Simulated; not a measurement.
# C2HgN2S2Se, r2SCAN: a self-consistent calculation at fixed positions

Program: an electronic-structure code (development build), plane waves with its own PAW datasets. The cell is a crystal's, with a point defect. It was generated, and needn't be a real material.

## Input

Lengths are in Å, energies in eV and positions fractional. Keys for the starting density, mixing and convergence are left out.

```yaml
crystal:
  lattice:
    - [-0.009221, 4.494722, 0.00788]
    - [6.048132, -2.259769, 0.016491]
    - [0.633917, -0.013843, -7.061887]
  atoms:
    - { symbol: C, position: [0.2675, 0.517573, 0.770065] }
    - { symbol: C, position: [0.744927, 0.497118, 0.224439] }
    - { symbol: Hg, position: [0.015327, 0.002761, 0.01384] }
    - { symbol: "N", position: [0.363456, 0.725052, 0.835308] }
    - { symbol: "N", position: [0.659975, 0.271938, 0.177469] }
    - { symbol: S, position: [0.145769, 0.223214, 0.683769] }
    - { symbol: S, position: [0.857202, 0.737798, 0.324245] }
    - { symbol: Se, position: [0.609021, 0.006698, 0.487816] }
kpoints:
  mp_grid: { grid: [4, 3, 3], shift: [0.0, 0.0, 0.0] }
magnetization:
  spin_polarized: false
scf:
  occupations: { method: gaussian, width: 0.0139 }
  lower_state_search: "off"
hamiltonian:
  pseudopotentials: { kind: paw }
  xc: r2scan
total_charge: -1
basis:
  ecutwfc: 500
```

## Result

- Free energy: -22377.4047 eV per cell, -2797.1756 eV per atom (its zero depends on the PAW datasets)
- Energy extrapolated to zero smearing: -22377.4042 eV per cell
- Valence electrons: 67
- k-points at the start of the run: 19
- Spin: not polarised

Electrons near each atom are the smooth valence density's integral over a sphere (radii in Å: C 1.06, Hg 1.40, N 1.02, S 1.32, Se 1.40). The spheres may overlap, only waves up to 11 Å⁻¹ are summed, and the values aren't ionic charges.

| Atom | Electrons |
|---|---|
| C 1 | 3.89 |
| C 2 | 4.06 |
| Hg 3 | 18.49 |
| N 4 | 4.80 |
| N 5 | 4.71 |
| S 6 | 5.19 |
| S 7 | 5.57 |
| Se 8 | 14.79 |

Long-wave Fourier components of the smooth valence density, as its integral over the cell times exp(-iG·r), in electrons:

| h k l | d, Å | Re | Im |
|---|---|---|---|
| 0 0 1 | 7.064 | 4.41 | -2.78 |
| 0 1 0 | 6.021 | 24.2 | -0.59 |
| 0 1 1 | 4.790 | 0.74 | -1.13 |
| 0 1 -1 | 4.399 | 1.48 | 1.88 |
| 1 -1 0 | 4.216 | 5.48 | 6.15 |
| 1 0 0 | 4.206 | 4.78 | 7.04 |
| 1 -1 -1 | 3.675 | 32.1 | -8.16 |
| 1 0 1 | 3.657 | 35.4 | -10.2 |
| 1 0 -1 | 3.572 | 3.97 | -7.89 |
| 1 -1 1 | 3.568 | 6.27 | -7.17 |
| 0 0 2 | 3.532 | 12.6 | -0.24 |
| 0 1 2 | 3.168 | 18.7 | -1.25 |
| 0 2 0 | 3.011 | 16.3 | -3.17 |
| 1 -2 0 | 3.000 | 6.36 | 5.64 |

This state isn't known to be the ground state.
